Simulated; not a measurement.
# CoFe2O6, PBEsol +U: a self-consistent calculation at fixed positions

Program: an electronic-structure code (development build), plane waves with its own PAW datasets. The cell is a known structure type with other elements put in, at an estimated volume. It was generated, and needn't be a real material.

## Input

Lengths are in Å, energies in eV and positions fractional. Keys for the starting density, mixing and convergence are left out.

```yaml
crystal:
  lattice:
    - [0.0, 3.49013822, 0.0]
    - [4.60443533, -1.74506961, 0.0]
    - [2.42142767, 0.0, -6.13145094]
  atoms:
    - { symbol: Co, position: [0.0, 0.0, 0.0], spin: 3.0 }
    - { symbol: Fe, position: [0.8148, 0.6126, 0.6554], spin: 4.0 }
    - { symbol: Fe, position: [0.2022, 0.3874, 0.3446], spin: 4.0 }
    - { symbol: O, position: [0.673, 0.308, 0.89] }
    - { symbol: O, position: [0.365, 0.692, 0.11] }
    - { symbol: O, position: [0.978, 0.93, 0.723] }
    - { symbol: O, position: [0.048, 0.07, 0.277] }
    - { symbol: O, position: [0.708, 0.384, 0.436] }
    - { symbol: O, position: [0.324, 0.616, 0.564] }
kpoints:
  mp_grid: { grid: [6, 4, 3], shift: [0.5, 0.0, 0.0] }
magnetization:
  spin_polarized: true
scf:
  occupations: { method: cold, width: 0.0586 }
hamiltonian:
  pseudopotentials: { kind: paw }
  xc: pbesol
  hubbard:
    projectors: all-electron-ortho-atomic
    sites:
      - { species: Co, l: d, u_eff: 6.02 }
      - { species: Fe, l: d, u_eff: 2.78 }
      - { species: O, l: p, u_eff: 0.0 }
    v: [{ species: [Co, O], l: [d, p], v: 0.49, r_cut: 2.362 }]
basis:
  ecutwfc: 420
```

## Result

- Free energy: -17342.1734 eV per cell, -1926.9082 eV per atom (its zero depends on the PAW datasets)
- Energy extrapolated to zero smearing: -17342.1734 eV per cell
- Valence electrons: 85
- k-points at the start of the run: 36
- Spin: collinear
- Total spin moment of the cell: about 3.0 μB

Electrons near each atom are the smooth valence density's integral over a sphere (radii in Å: Co 1.39, Fe 1.40, O 0.95). The spheres may overlap, only waves up to 11 Å⁻¹ are summed, and the values aren't ionic charges. The spin moments are the program's own, from other spheres that don't overlap.

| Atom | Electrons | Spin moment, μB |
|---|---|---|
| Co 1 | 16.38 | -2.48 |
| Fe 2 | 17.65 | 2.12 |
| Fe 3 | 17.65 | 2.12 |
| O 4 | 5.64 | 0.10 |
| O 5 | 5.64 | 0.10 |
| O 6 | 5.64 | 0.14 |
| O 7 | 5.64 | 0.14 |
| O 8 | 5.66 | 0.02 |
| O 9 | 5.66 | 0.02 |

Long-wave Fourier components of the smooth valence density, as its integral over the cell times exp(-iG·r), in electrons:

| h k l | d, Å | Re | Im |
|---|---|---|---|
| 0 0 1 | 6.131 | -4.19 | 0.00 |
| 0 1 1 | 4.338 | 13.0 | 0.00 |
| 0 1 0 | 4.283 | -7.65 | 0.00 |
| 1 0 0 | 3.232 | 21.3 | -0.20 |
| 1 -1 0 | 3.232 | 21.3 | -0.20 |
| 0 1 2 | 3.087 | 33.5 | 0.00 |
| 0 0 2 | 3.066 | 3.45 | 0.00 |
| 1 0 1 | 3.038 | -15.0 | 1.84 |
| 1 -1 -1 | 3.038 | -15.0 | 1.84 |
| 0 1 -1 | 3.027 | 37.0 | 0.00 |
| 1 0 -1 | 2.708 | 24.9 | -0.75 |
| 1 -1 1 | 2.708 | 24.9 | -0.75 |
| 1 0 2 | 2.396 | 5.60 | 1.24 |
| 1 -1 -2 | 2.396 | 5.60 | 1.24 |

This state isn't known to be the ground state.
